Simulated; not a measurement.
# Co2Dy2Si4, a composed functional: a self-consistent calculation at fixed positions

Program: an electronic-structure code (development build), plane waves with its own PAW datasets. The cell is strained, with displaced atoms. It was generated, and needn't be a real material.

## Input

Lengths are in Å, energies in eV and positions fractional. Keys for the starting density, mixing and convergence are left out.

```yaml
crystal:
  lattice:
    - [3.896944, -0.057184, -0.14985]
    - [2.064797, -8.257166, -0.056186]
    - [0.148121, 0.009105, -3.865412]
  atoms:
    - { symbol: Co, position: [0.670199, 0.677074, 0.199599] }
    - { symbol: Co, position: [0.317735, 0.324956, 0.776003] }
    - { symbol: Dy, position: [0.108218, 0.794781, 0.739954] }
    - { symbol: Dy, position: [0.869754, 0.210632, 0.264286] }
    - { symbol: Si, position: [0.457102, 0.060991, 0.725838] }
    - { symbol: Si, position: [0.564773, 0.955732, 0.268786] }
    - { symbol: Si, position: [0.261211, 0.501141, 0.24817] }
    - { symbol: Si, position: [0.723818, 0.517243, 0.751354] }
kpoints:
  mp_grid: { grid: [5, 3, 5], shift: [0.5, 0.0, 0.0] }
magnetization:
  spin_polarized: false
scf:
  occupations: { method: fermi_dirac, width: 0.0237 }
  lower_state_search: "off"
hamiltonian:
  pseudopotentials: { kind: paw }
  xc: { exchange: pbe, correlation: lda }
basis:
  ecutwfc: 420
```

## Result

- Free energy: -34268.2882 eV per cell, -4283.5360 eV per atom (its zero depends on the PAW datasets)
- Energy extrapolated to zero smearing: -34268.2517 eV per cell
- Valence electrons: 90
- k-points at the start of the run: 38
- Spin: not polarised

Electrons near each atom are the smooth valence density's integral over a sphere (radii in Å: Co 1.39, Dy 1.40, Si 1.40). The spheres may overlap, only waves up to 11 Å⁻¹ are summed, and the values aren't ionic charges.

| Atom | Electrons |
|---|---|
| Co 1 | 17.20 |
| Co 2 | 17.13 |
| Dy 3 | 18.07 |
| Dy 4 | 18.08 |
| Si 5 | 4.23 |
| Si 6 | 4.13 |
| Si 7 | 3.62 |
| Si 8 | 3.71 |

Long-wave Fourier components of the smooth valence density, as its integral over the cell times exp(-iG·r), in electrons:

| h k l | d, Å | Re | Im |
|---|---|---|---|
| 0 1 0 | 8.226 | -5.19 | -0.02 |
| 0 2 0 | 4.113 | -36.3 | 0.26 |
| 0 0 1 | 3.857 | 3.92 | 0.54 |
| 1 1 0 | 3.808 | 4.51 | 1.26 |
| 1 0 0 | 3.759 | 4.86 | 1.26 |
| 0 1 -1 | 3.501 | -1.50 | 2.23 |
| 0 1 1 | 3.484 | -6.43 | 2.30 |
| 1 2 0 | 3.216 | 15.6 | 0.87 |
| 1 -1 0 | 3.129 | 12.2 | 0.17 |
| 0 2 -1 | 2.822 | 27.8 | -1.48 |
| 1 1 1 | 2.816 | -34.5 | -3.06 |
| 0 2 1 | 2.805 | -32.0 | -1.09 |
| 1 0 1 | 2.800 | 32.6 | 2.85 |
| 0 3 0 | 2.742 | 6.32 | 0.56 |

This state isn't known to be the ground state.
